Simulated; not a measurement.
# Ge2Cs2La2, a composed functional: a self-consistent calculation at fixed positions

Program: an electronic-structure code (development build), plane waves with its own PAW datasets. The cell is a known structure type with other elements put in, at an estimated volume. It was generated, and needn't be a real material.

## Input

Lengths are in Å, energies in eV and positions fractional. Keys for the starting density, mixing and convergence are left out.

```yaml
crystal:
  lattice:
    - [2.563592, 4.440271, 0.0]
    - [-2.563592, 4.440271, 0.0]
    - [0.0, 0.0, 8.881667]
  atoms:
    - { symbol: Ge, position: [0.3333, 0.3334, 0.4582] }
    - { symbol: Ge, position: [0.6666, 0.6667, 0.9582] }
    - { symbol: Cs, position: [0.3333, 0.3334, 0.0014] }
    - { symbol: Cs, position: [0.6666, 0.6667, 0.5014] }
    - { symbol: La, position: [0.0, 0.0, 0.25] }
    - { symbol: La, position: [0.0, 0.0, 0.75] }
kpoints:
  mp_grid: { grid: [4, 4, 2], shift: [0.0, 0.0, 0.5] }
magnetization:
  spin_polarized: false
scf:
  occupations: { method: fermi_dirac }
  lower_state_search: "off"
hamiltonian:
  pseudopotentials: { kind: paw }
  xc: { exchange: { rpw86: 0.26, rpbe: 0.74 }, correlation: lda }
basis:
  ecutwfc: 420
```

## Result

- Free energy: -32867.2872 eV per cell, -5477.8812 eV per atom (its zero depends on the PAW datasets)
- Energy extrapolated to zero smearing: -32867.1845 eV per cell
- Valence electrons: 68
- k-points at the start of the run: 10
- Spin: not polarised

Electrons near each atom are the smooth valence density's integral over a sphere (radii in Å: Ge 1.40, Cs 1.40, La 1.40). The spheres may overlap, only waves up to 11 Å⁻¹ are summed, and the values aren't ionic charges.

| Atom | Electrons |
|---|---|
| Ge 1 | 12.87 |
| Ge 2 | 12.87 |
| Cs 3 | 6.85 |
| Cs 4 | 6.85 |
| La 5 | 8.17 |
| La 6 | 8.17 |

Long-wave Fourier components of the smooth valence density, as its integral over the cell times exp(-iG·r), in electrons:

| h k l | d, Å | Re | Im |
|---|---|---|---|
| 0 0 2 | 4.441 | 18.0 | 11.7 |
| 0 1 0 | 4.440 | -3.80 | 0.01 |
| 1 0 0 | 4.440 | -3.80 | -0.01 |
| 1 1 0 | 4.440 | -3.79 | 0.00 |
| 0 1 1 | 3.972 | -5.17 | 10.8 |
| 0 1 -1 | 3.972 | 5.17 | 10.8 |
| 1 0 1 | 3.972 | -5.17 | 10.8 |
| 1 0 -1 | 3.972 | 5.17 | 10.8 |
| 1 1 1 | 3.972 | 5.17 | -10.8 |
| 1 1 -1 | 3.972 | -5.17 | -10.8 |
| 0 1 2 | 3.140 | -20.4 | -4.89 |
| 0 1 -2 | 3.140 | -20.4 | 4.89 |
| 1 0 2 | 3.140 | -20.4 | -4.89 |
| 1 0 -2 | 3.140 | -20.4 | 4.89 |

This state isn't known to be the ground state.
